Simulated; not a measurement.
# Au4Dy3B4, r2SCAN: a self-consistent calculation at fixed positions

Program: an electronic-structure code (development build), plane waves with its own PAW datasets. The cell is a known structure type with other elements put in, then strained and with its atoms displaced. It was generated, and needn't be a real material.

## Input

Lengths are in Å, energies in eV and positions fractional. Keys for the starting density, mixing and convergence are left out.

```yaml
crystal:
  lattice:
    - [0.003917, -0.031884, 4.035482]
    - [0.029176, -6.318393, 0.050539]
    - [6.740253, 3.144577, -2.036508]
  atoms:
    - { symbol: Au, position: [0.322532, 0.152393, 0.660785] }
    - { symbol: Au, position: [0.683331, 0.853732, 0.340376] }
    - { symbol: Au, position: [0.328624, 0.511574, 0.661916] }
    - { symbol: Au, position: [0.670924, 0.490492, 0.345522] }
    - { symbol: Dy, position: [0.119813, 0.130505, 0.255385] }
    - { symbol: Dy, position: [0.860363, 0.85884, 0.734595] }
    - { symbol: B, position: [0.208196, 0.719521, 0.439101] }
    - { symbol: B, position: [0.771833, 0.285685, 0.565303] }
    - { symbol: Dy, position: [0.985881, 0.50757, 0.998164] }
    - { symbol: B, position: [0.502497, 0.812486, 0.00293] }
    - { symbol: B, position: [0.483142, 0.188282, 0.993839] }
kpoints:
  mp_grid: { grid: [5, 3, 3], shift: [0.5, 0.0, 0.5] }
magnetization:
  spin_polarized: false
scf:
  occupations: { method: cold, width: 0.2596 }
hamiltonian:
  pseudopotentials: { kind: paw }
  xc: r2scan
basis:
  ecutwfc: 500
```

## Result

- Free energy: -85118.0802 eV per cell, -7738.0073 eV per atom (its zero depends on the PAW datasets)
- Energy extrapolated to zero smearing: -85117.9689 eV per cell
- Valence electrons: 148
- k-points at the start of the run: 23
- Spin: not polarised

Electrons near each atom are the smooth valence density's integral over a sphere (radii in Å: Au 1.40, Dy 1.40, B 1.15). The spheres may overlap, only waves up to 11 Å⁻¹ are summed, and the values aren't ionic charges.

| Atom | Electrons |
|---|---|
| Au 1 | 18.35 |
| Au 2 | 18.31 |
| Au 3 | 18.39 |
| Au 4 | 18.32 |
| Dy 5 | 17.94 |
| Dy 6 | 17.96 |
| B 7 | 2.59 |
| B 8 | 2.60 |
| Dy 9 | 17.82 |
| B 10 | 2.49 |
| B 11 | 2.45 |

Long-wave Fourier components of the smooth valence density, as its integral over the cell times exp(-iG·r), in electrons:

| h k l | d, Å | Re | Im |
|---|---|---|---|
| 0 0 1 | 6.757 | -21.0 | 0.76 |
| 0 1 0 | 5.743 | -7.03 | 1.44 |
| 0 1 -1 | 5.703 | -4.98 | 1.89 |
| 1 0 0 | 3.868 | 6.53 | 2.67 |
| 1 0 -1 | 3.865 | 3.10 | 1.56 |
| 0 1 1 | 3.683 | -10.4 | -1.64 |
| 0 1 -2 | 3.652 | -10.4 | 1.88 |
| 1 1 -1 | 3.425 | 29.3 | 1.00 |
| 0 0 2 | 3.378 | -29.3 | -0.82 |
| 1 -1 0 | 3.376 | 32.6 | -1.27 |
| 0 2 -1 | 3.159 | 8.10 | -0.09 |
| 1 1 0 | 3.063 | -24.6 | 0.10 |
| 1 1 -2 | 3.047 | -21.5 | -1.52 |
| 1 -1 -1 | 3.024 | -24.6 | -1.06 |

This state isn't known to be the ground state.
